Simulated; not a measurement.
# Hf2Se3Ir, PBE: a self-consistent calculation at fixed positions

Program: an electronic-structure code (development build), plane waves with its own PAW datasets. The cell is a crystal's, with a point defect. It was generated, and needn't be a real material.

## Input

Lengths are in Å, energies in eV and positions fractional. Keys for the starting density, mixing and convergence are left out.

```yaml
crystal:
  lattice:
    - [0.005746, 4.416347, -0.030025]
    - [4.473152, -2.20245, 0.06441]
    - [-0.497735, 2.257622, -7.544186]
  atoms:
    - { symbol: Hf, position: [0.148734, 0.720445, 0.74117] }
    - { symbol: Hf, position: [0.876197, 0.243399, 0.230773] }
    - { symbol: Se, position: [0.754272, 0.810813, 0.459609] }
    - { symbol: Se, position: [0.458276, 0.716746, 0.020162] }
    - { symbol: Se, position: [0.215446, 0.202391, 0.50805] }
    - { symbol: Ir, position: [0.511078, 0.284383, 0.966267] }
kpoints:
  mp_grid: { grid: [5, 4, 3], shift: [0.0, 0.0, 0.0] }
magnetization:
  spin_polarized: false
scf:
  occupations: { method: fermi_dirac }
  lower_state_search: "off"
hamiltonian:
  pseudopotentials: { kind: paw }
  xc: pbe
basis:
  ecutwfc: 420
```

## Result

- Free energy: -59784.8906 eV per cell, -9964.1484 eV per atom (its zero depends on the PAW datasets)
- Energy extrapolated to zero smearing: -59784.7984 eV per cell
- Valence electrons: 117
- k-points at the start of the run: 31
- Spin: not polarised

Electrons near each atom are the smooth valence density's integral over a sphere (radii in Å: Hf 1.40, Se 1.40, Ir 1.40). The spheres may overlap, only waves up to 11 Å⁻¹ are summed, and the values aren't ionic charges.

| Atom | Electrons |
|---|---|
| Hf 1 | 23.64 |
| Hf 2 | 23.66 |
| Se 3 | 15.25 |
| Se 4 | 15.32 |
| Se 5 | 15.22 |
| Ir 6 | 16.00 |

Long-wave Fourier components of the smooth valence density, as its integral over the cell times exp(-iG·r), in electrons:

| h k l | d, Å | Re | Im |
|---|---|---|---|
| 0 0 1 | 7.523 | 2.35 | -1.45 |
| 0 1 0 | 4.463 | 0.21 | -0.89 |
| 0 1 -1 | 3.976 | 18.8 | 3.26 |
| 1 -1 1 | 3.867 | 5.23 | -7.01 |
| 1 0 0 | 3.854 | 4.67 | -4.14 |
| 1 0 1 | 3.812 | 7.25 | -2.96 |
| 1 -1 0 | 3.780 | -5.99 | 9.64 |
| 0 0 2 | 3.761 | 7.27 | -0.33 |
| 0 1 1 | 3.714 | -43.7 | -7.83 |
| 1 -1 2 | 3.177 | 56.4 | 8.24 |
| 1 0 -1 | 3.144 | -51.9 | 3.01 |
| 1 0 2 | 3.077 | -45.4 | -6.84 |
| 1 -1 -1 | 3.037 | -45.2 | 6.01 |
| 0 1 -2 | 2.993 | 6.65 | -1.71 |

This state isn't known to be the ground state.
